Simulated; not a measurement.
# Ni2Fe2S4, PBE: a self-consistent calculation at fixed positions

Program: an electronic-structure code (development build), plane waves with its own PAW datasets. The cell is a known structure type with other elements put in, at an estimated volume. It was generated, and needn't be a real material.

## Input

Lengths are in Å, energies in eV and positions fractional. Keys for the starting density, mixing and convergence are left out.

```yaml
crystal:
  lattice:
    - [0.0, 5.195829, 0.0]
    - [5.195829, 0.0, 0.0]
    - [2.597915, 2.597915, -5.183263]
  atoms:
    - { symbol: Ni, position: [0.0, 0.0, 0.0] }
    - { symbol: Ni, position: [0.75, 0.25, 0.5] }
    - { symbol: Fe, position: [0.5, 0.5, 0.0] }
    - { symbol: Fe, position: [0.25, 0.75, 0.5] }
    - { symbol: S, position: [0.375, 0.4107, 0.75] }
    - { symbol: S, position: [0.5893, 0.125, 0.25] }
    - { symbol: S, position: [0.875, 0.8393, 0.75] }
    - { symbol: S, position: [0.1607, 0.625, 0.25] }
kpoints:
  mp_grid: { grid: [4, 4, 4], shift: [0.0, 0.0, 0.5] }
magnetization:
  spin_polarized: false
scf:
  occupations: { method: gaussian, width: 0.1019 }
  lower_state_search: "off"
hamiltonian:
  pseudopotentials: { kind: paw }
  xc: pbe
basis:
  ecutwfc: 420
```

## Result

- Free energy: -24250.6921 eV per cell, -3031.3365 eV per atom (its zero depends on the PAW datasets)
- Energy extrapolated to zero smearing: -24250.6734 eV per cell
- Valence electrons: 92
- k-points at the start of the run: 11
- Spin: not polarised

Electrons near each atom are the smooth valence density's integral over a sphere (radii in Å: Ni 1.38, Fe 1.40, S 1.32). The spheres may overlap, only waves up to 11 Å⁻¹ are summed, and the values aren't ionic charges.

| Atom | Electrons |
|---|---|
| Ni 1 | 17.43 |
| Ni 2 | 17.43 |
| Fe 3 | 16.28 |
| Fe 4 | 16.28 |
| S 5 | 5.56 |
| S 6 | 5.56 |
| S 7 | 5.56 |
| S 8 | 5.56 |

Long-wave Fourier components of the smooth valence density, as its integral over the cell times exp(-iG·r), in electrons:

| h k l | d, Å | Re | Im |
|---|---|---|---|
| 0 1 0 | 4.645 | 0.78 | -0.78 |
| 0 1 1 | 4.645 | 0.78 | 0.78 |
| 1 0 0 | 4.645 | 0.78 | 0.78 |
| 1 0 1 | 4.645 | 0.78 | -0.78 |
| 1 1 0 | 2.997 | 49.9 | 10.0 |
| 1 1 2 | 2.997 | 49.9 | -10.0 |
| 1 -1 1 | 2.997 | 49.9 | 10.0 |
| 1 -1 -1 | 2.997 | 49.9 | -10.0 |
| 0 1 -1 | 2.877 | 2.92 | 2.92 |
| 0 1 2 | 2.877 | 2.92 | -2.92 |
| 1 0 2 | 2.877 | 2.92 | 2.92 |
| 1 0 -1 | 2.877 | 2.92 | -2.92 |
| 0 2 1 | 2.598 | 38.8 | 0.00 |
| 2 0 1 | 2.598 | 38.8 | 0.00 |

This state isn't known to be the ground state.
